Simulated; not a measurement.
# O4Cu2Sr2, r2SCAN +U: a self-consistent calculation at fixed positions

Program: an electronic-structure code (development build), plane waves with its own PAW datasets. The cell matches entry 1525982 of the Crystallography Open Database, at 0.992 times its volume per atom.

## Input

Lengths are in Å, energies in eV and positions fractional. Keys for the starting density, mixing and convergence are left out.

```yaml
crystal:
  lattice:
    - [1.7812086, 8.13761006, 0.0]
    - [1.7812086, -8.13761006, 0.0]
    - [0.0, 0.0, -3.87358018]
  atoms:
    - { symbol: O, position: [0.942, 0.058, 0.75] }
    - { symbol: O, position: [0.058, 0.942, 0.25] }
    - { symbol: O, position: [0.181, 0.819, 0.75] }
    - { symbol: O, position: [0.819, 0.181, 0.25] }
    - { symbol: Cu, position: [0.062, 0.938, 0.75] }
    - { symbol: Cu, position: [0.938, 0.062, 0.25] }
    - { symbol: Sr, position: [0.32, 0.68, 0.75] }
    - { symbol: Sr, position: [0.68, 0.32, 0.25] }
kpoints:
  mp_grid: { grid: [5, 5, 5], shift: [0.5, 0.5, 0.5] }
magnetization:
  spin_polarized: true
scf:
  occupations: { method: fermi_dirac }
hamiltonian:
  pseudopotentials: { kind: paw }
  xc: r2scan
  hubbard:
    projectors: all-electron-ortho-atomic
    sites: [{ species: Cu, l: d, u_eff: 6.48 }]
total_charge: 2
basis:
  ecutwfc: 500
```

## Result

- Free energy: -22665.6815 eV per cell, -2833.2102 eV per atom (its zero depends on the PAW datasets)
- Energy extrapolated to zero smearing: -22665.6075 eV per cell
- Valence electrons: 80
- k-points at the start of the run: 63 (the crystal's symmetry wasn't imposed)
- Spin: collinear
- Total spin moment of the cell: about 0.0 μB

Electrons near each atom are the smooth valence density's integral over a sphere (radii in Å: O 0.95, Cu 1.40, Sr 1.40). The spheres may overlap, only waves up to 11 Å⁻¹ are summed, and the values aren't ionic charges. The spin moments are the program's own, from other spheres that don't overlap.

| Atom | Electrons | Spin moment, μB |
|---|---|---|
| O 1 | 5.56 | 0.26 |
| O 2 | 5.56 | 0.26 |
| O 3 | 5.58 | 0.30 |
| O 4 | 5.58 | 0.30 |
| Cu 5 | 18.82 | -0.61 |
| Cu 6 | 18.82 | -0.61 |
| Sr 7 | 8.07 | 0.01 |
| Sr 8 | 8.07 | 0.01 |

Long-wave Fourier components of the smooth valence density, as its integral over the cell times exp(-iG·r), in electrons:

| h k l | d, Å | Re | Im |
|---|---|---|---|
| 1 -1 0 | 8.138 | 15.7 | 0.00 |
| 2 -2 0 | 4.069 | -2.49 | 0.00 |
| 1 -1 1 | 3.498 | 13.9 | 0.00 |
| 1 -1 -1 | 3.498 | -13.9 | 0.00 |
| 0 1 0 | 3.480 | 36.6 | 0.00 |
| 1 0 0 | 3.480 | 36.6 | 0.00 |
| 1 -2 0 | 2.978 | 15.5 | 0.00 |
| 2 -1 0 | 2.978 | 15.5 | 0.00 |
| 2 -2 1 | 2.805 | 19.3 | 0.00 |
| 2 -2 -1 | 2.805 | -19.3 | 0.00 |
| 3 -3 0 | 2.712 | -9.29 | 0.00 |
| 0 1 1 | 2.589 | -21.6 | 0.00 |
| 0 1 -1 | 2.589 | 21.6 | 0.00 |
| 1 0 1 | 2.589 | 21.6 | 0.00 |

This state isn't known to be the ground state.
